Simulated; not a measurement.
# B7Ho4, PBE: a self-consistent calculation at fixed positions

Program: an electronic-structure code (development build), plane waves with its own PAW datasets. The cell is a crystal's, with a point defect. It was generated, and needn't be a real material.

## Input

Lengths are in Å, energies in eV and positions fractional. Keys for the starting density, mixing and convergence are left out.

```yaml
crystal:
  lattice:
    - [1.596108, 2.844702, -3.688088]
    - [-3.293434, 5.70326, -0.033223]
    - [3.372783, 0.023521, 3.783303]
  atoms:
    - { symbol: B, position: [0.422269, 0.129837, 0.928701] }
    - { symbol: B, position: [0.40497, 0.61761, 0.912498] }
    - { symbol: B, position: [0.908045, 0.381131, 0.421006] }
    - { symbol: B, position: [0.937955, 0.856782, 0.453634] }
    - { symbol: B, position: [0.068197, 0.112042, 0.579572] }
    - { symbol: B, position: [0.107619, 0.614299, 0.598357] }
    - { symbol: B, position: [0.587954, 0.879703, 0.095944] }
    - { symbol: Ho, position: [0.99734, 0.967723, 0.961889] }
    - { symbol: Ho, position: [0.990516, 0.505922, 0.015554] }
    - { symbol: Ho, position: [0.481242, 0.250903, 0.479523] }
    - { symbol: Ho, position: [0.497105, 0.74354, 0.511414] }
kpoints:
  mp_grid: { grid: [4, 3, 4], shift: [0.5, 0.5, 0.0] }
magnetization:
  spin_polarized: false
scf:
  occupations: { method: fermi_dirac }
  lower_state_search: "off"
hamiltonian:
  pseudopotentials: { kind: paw }
  xc: pbe
basis:
  ecutwfc: 420
```

## Result

- Free energy: -46360.4808 eV per cell, -4214.5892 eV per atom (its zero depends on the PAW datasets)
- Energy extrapolated to zero smearing: -46359.3313 eV per cell
- Valence electrons: 105
- k-points at the start of the run: 24
- Spin: not polarised

Electrons near each atom are the smooth valence density's integral over a sphere (radii in Å: B 1.15, Ho 1.40). The spheres may overlap, only waves up to 11 Å⁻¹ are summed, and the values aren't ionic charges.

| Atom | Electrons |
|---|---|
| B 1 | 2.70 |
| B 2 | 2.85 |
| B 3 | 2.72 |
| B 4 | 3.05 |
| B 5 | 2.85 |
| B 6 | 3.19 |
| B 7 | 2.83 |
| Ho 8 | 19.28 |
| Ho 9 | 19.18 |
| Ho 10 | 19.19 |
| Ho 11 | 19.23 |

Long-wave Fourier components of the smooth valence density, as the integral over the cell of the density times exp(-iG·r), in electrons:

| h k l | d, Å | Re | Im |
|---|---|---|---|
| 0 1 0 | 6.001 | 0.22 | 6.29 |
| 0 0 1 | 4.621 | -2.50 | 2.96 |
| 1 0 0 | 4.472 | 2.01 | -2.36 |
| 0 1 -1 | 4.189 | 4.92 | -0.06 |
| 1 1 0 | 4.133 | -2.56 | 3.24 |
| 1 1 -1 | 3.986 | -3.37 | -4.12 |
| 1 0 -1 | 3.726 | 48.4 | -0.41 |
| 0 1 1 | 3.293 | -2.33 | 7.91 |
| 1 -1 0 | 3.211 | 1.21 | -2.61 |
| 1 2 -1 | 3.023 | -0.22 | 3.04 |
| 0 2 0 | 3.001 | -0.76 | 2.00 |
| 1 0 1 | 2.867 | 47.0 | 4.62 |
| 1 2 0 | 2.856 | 46.6 | 8.92 |
| 0 2 -1 | 2.856 | 47.6 | 0.96 |

This state isn't known to be the ground state. Spin polarisation was switched off, and a magnetic state may lie much lower.
